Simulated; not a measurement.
# Rh6P4Cd, r2SCAN: a self-consistent calculation at fixed positions

Program: an electronic-structure code (development build), plane waves with its own PAW datasets. The cell is a known structure type with other elements put in, then strained and with its atoms displaced. It was generated, and needn't be a real material.

## Input

Lengths are in Å, energies in eV and positions fractional. Keys for the starting density, mixing and convergence are left out.

```yaml
crystal:
  lattice:
    - [3.480648, 6.103874, -0.00325]
    - [-3.559619, 6.149468, 0.026619]
    - [-0.014954, 0.006755, 3.491801]
  atoms:
    - { symbol: Rh, position: [0.18796, 0.627484, 0.530582] }
    - { symbol: Rh, position: [0.678946, 0.130259, 0.529557] }
    - { symbol: Rh, position: [0.227756, 0.162677, 0.516801] }
    - { symbol: Rh, position: [0.57793, 0.904374, 0.946912] }
    - { symbol: Rh, position: [0.911761, 0.553989, 0.010615] }
    - { symbol: Rh, position: [0.506088, 0.57143, 0.081795] }
    - { symbol: P, position: [0.34342, 0.297506, 0.021352] }
    - { symbol: Cd, position: [0.01365, 0.997426, 0.002174] }
    - { symbol: P, position: [0.764968, 0.418214, 0.511381] }
    - { symbol: P, position: [0.427017, 0.767937, 0.490046] }
    - { symbol: P, position: [0.823834, 0.789731, 0.547834] }
kpoints:
  mp_grid: { grid: [3, 3, 5], shift: [0.5, 0.5, 0.0] }
magnetization:
  spin_polarized: false
scf:
  occupations: { method: gaussian, width: 0.0191 }
  lower_state_search: "off"
hamiltonian:
  pseudopotentials: { kind: paw }
  xc: r2scan
basis:
  ecutwfc: 500
```

## Result

- Free energy: -49798.7485 eV per cell, -4527.1590 eV per atom (its zero depends on the PAW datasets)
- Energy extrapolated to zero smearing: -49798.7480 eV per cell
- Valence electrons: 142
- k-points at the start of the run: 23
- Spin: not polarised

Electrons near each atom are the smooth valence density's integral over a sphere (radii in Å: Rh 1.40, P 1.39, Cd 1.40). The spheres may overlap, only waves up to 11 Å⁻¹ are summed, and the values aren't ionic charges.

| Atom | Electrons |
|---|---|
| Rh 1 | 16.63 |
| Rh 2 | 16.75 |
| Rh 3 | 16.53 |
| Rh 4 | 17.13 |
| Rh 5 | 16.84 |
| Rh 6 | 17.30 |
| P 7 | 4.95 |
| Cd 8 | 18.84 |
| P 9 | 5.18 |
| P 10 | 6.36 |
| P 11 | 6.40 |

Long-wave Fourier components of the smooth valence density, as its integral over the cell times exp(-iG·r), in electrons:

| h k l | d, Å | Re | Im |
|---|---|---|---|
| 0 1 0 | 6.138 | 7.18 | 9.35 |
| 1 1 0 | 6.126 | -1.14 | 3.49 |
| 1 0 0 | 6.070 | 0.17 | 1.19 |
| 1 2 0 | 3.553 | -0.43 | 5.33 |
| 1 -1 0 | 3.520 | 2.87 | 6.87 |
| 2 1 0 | 3.513 | -1.42 | -0.32 |
| 0 0 1 | 3.492 | 8.38 | 3.23 |
| 0 2 0 | 3.069 | 22.8 | -32.6 |
| 2 2 0 | 3.063 | 24.1 | 16.0 |
| 0 1 1 | 3.047 | -0.95 | 27.8 |
| 1 1 1 | 3.038 | -5.43 | -25.6 |
| 2 0 0 | 3.035 | 7.49 | -16.6 |
| 1 0 -1 | 3.034 | 3.73 | 14.7 |
| 1 1 -1 | 3.029 | 5.64 | -10.7 |

This state isn't known to be the ground state.
